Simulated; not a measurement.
# Rb4ZnV2Cl12, a composed functional: a self-consistent calculation at fixed positions

Program: an electronic-structure code (development build), plane waves with its own PAW datasets. The cell is a crystal's, with a point defect. It was generated, and needn't be a real material.

## Input

Lengths are in Å, energies in eV and positions fractional. Keys for the starting density, mixing and convergence are left out.

```yaml
crystal:
  lattice:
    - [-5.030761, 10.224458, 5.103419]
    - [5.2299, 0.01907, 5.264418]
    - [5.334377, 5.30674, -0.085407]
  atoms:
    - { symbol: Rb, position: [0.1249, 0.378939, 0.242435] }
    - { symbol: Rb, position: [0.627476, 0.886931, 0.22716] }
    - { symbol: Rb, position: [0.370263, 0.13394, 0.758616] }
    - { symbol: Rb, position: [0.877581, 0.634932, 0.748464] }
    - { symbol: Zn, position: [0.25876, 0.762611, 0.485589] }
    - { symbol: V, position: [0.002933, 0.004537, 0.016374] }
    - { symbol: V, position: [0.506265, 0.504773, 0.988261] }
    - { symbol: Cl, position: [0.109968, 0.877101, 0.786271] }
    - { symbol: Cl, position: [0.611024, 0.374192, 0.773973] }
    - { symbol: Cl, position: [0.385335, 0.617419, 0.765394] }
    - { symbol: Cl, position: [0.893813, 0.108713, 0.773288] }
    - { symbol: Cl, position: [0.387964, 0.624106, 0.230232] }
    - { symbol: Cl, position: [0.878765, 0.114802, 0.23649] }
    - { symbol: Cl, position: [0.108376, 0.886747, 0.234675] }
    - { symbol: Cl, position: [0.615447, 0.399609, 0.217472] }
    - { symbol: Cl, position: [0.389703, 0.160014, 0.206159] }
    - { symbol: Cl, position: [0.889607, 0.643773, 0.220864] }
    - { symbol: Cl, position: [0.120235, 0.357993, 0.764198] }
    - { symbol: Cl, position: [0.61702, 0.837841, 0.786799] }
kpoints:
  mp_grid: { grid: [2, 3, 3], shift: [0.0, 0.5, 0.0] }
magnetization:
  spin_polarized: false
scf:
  occupations: { method: cold, width: 0.0179 }
  lower_state_search: "off"
hamiltonian:
  pseudopotentials: { kind: paw }
  xc:
    exchange: { pbe: { weight: 1.0, kappa: 1.221, mu: 0.2512 } }
    correlation: lyp
basis:
  ecutwfc: 420
```

## Result

- Free energy: -35469.5987 eV per cell, -1866.8210 eV per atom (its zero depends on the PAW datasets)
- Energy extrapolated to zero smearing: -35469.5979 eV per cell
- Valence electrons: 158
- k-points at the start of the run: 10
- Spin: not polarised

Electrons near each atom are the smooth valence density's integral over a sphere (radii in Å: Rb 1.40, Zn 1.40, V 1.40, Cl 1.28). The spheres may overlap, only waves up to 11 Å⁻¹ are summed, and the values aren't ionic charges.

| Atom | Electrons |
|---|---|
| Rb 1 | 7.42 |
| Rb 2 | 7.42 |
| Rb 3 | 7.42 |
| Rb 4 | 7.42 |
| Zn 5 | 10.77 |
| V 6 | 12.04 |
| V 7 | 12.05 |
| Cl 8 | 6.23 |
| Cl 9 | 6.21 |
| Cl 10 | 6.23 |
| Cl 11 | 6.21 |
| Cl 12 | 6.22 |
| Cl 13 | 6.20 |
| Cl 14 | 6.27 |
| Cl 15 | 6.22 |
| Cl 16 | 6.23 |
| Cl 17 | 6.19 |
| Cl 18 | 6.21 |
| Cl 19 | 6.22 |

Long-wave Fourier components of the smooth valence density, as its integral over the cell times exp(-iG·r), in electrons:

| h k l | d, Å | Re | Im |
|---|---|---|---|
| 1 0 0 | 11.805 | -0.14 | -11.2 |
| 1 0 1 | 6.405 | -1.19 | 9.74 |
| 0 1 0 | 6.371 | 0.17 | 11.4 |
| 0 1 1 | 6.357 | 1.01 | -12.4 |
| 0 0 1 | 6.189 | 24.9 | -1.14 |
| 1 1 1 | 6.056 | 16.3 | -1.03 |
| 1 -1 0 | 6.025 | 21.0 | -0.24 |
| 2 0 0 | 5.902 | 21.8 | -0.12 |
| 1 1 0 | 5.265 | 28.5 | -0.37 |
| 1 -1 -1 | 5.229 | 28.5 | -3.21 |
| 2 0 1 | 5.200 | 29.0 | -3.30 |
| 1 0 -1 | 4.868 | -1.26 | 12.4 |
| 2 1 1 | 4.760 | 2.14 | 8.90 |
| 2 -1 0 | 4.724 | 0.07 | 10.1 |

This state isn't known to be the ground state.
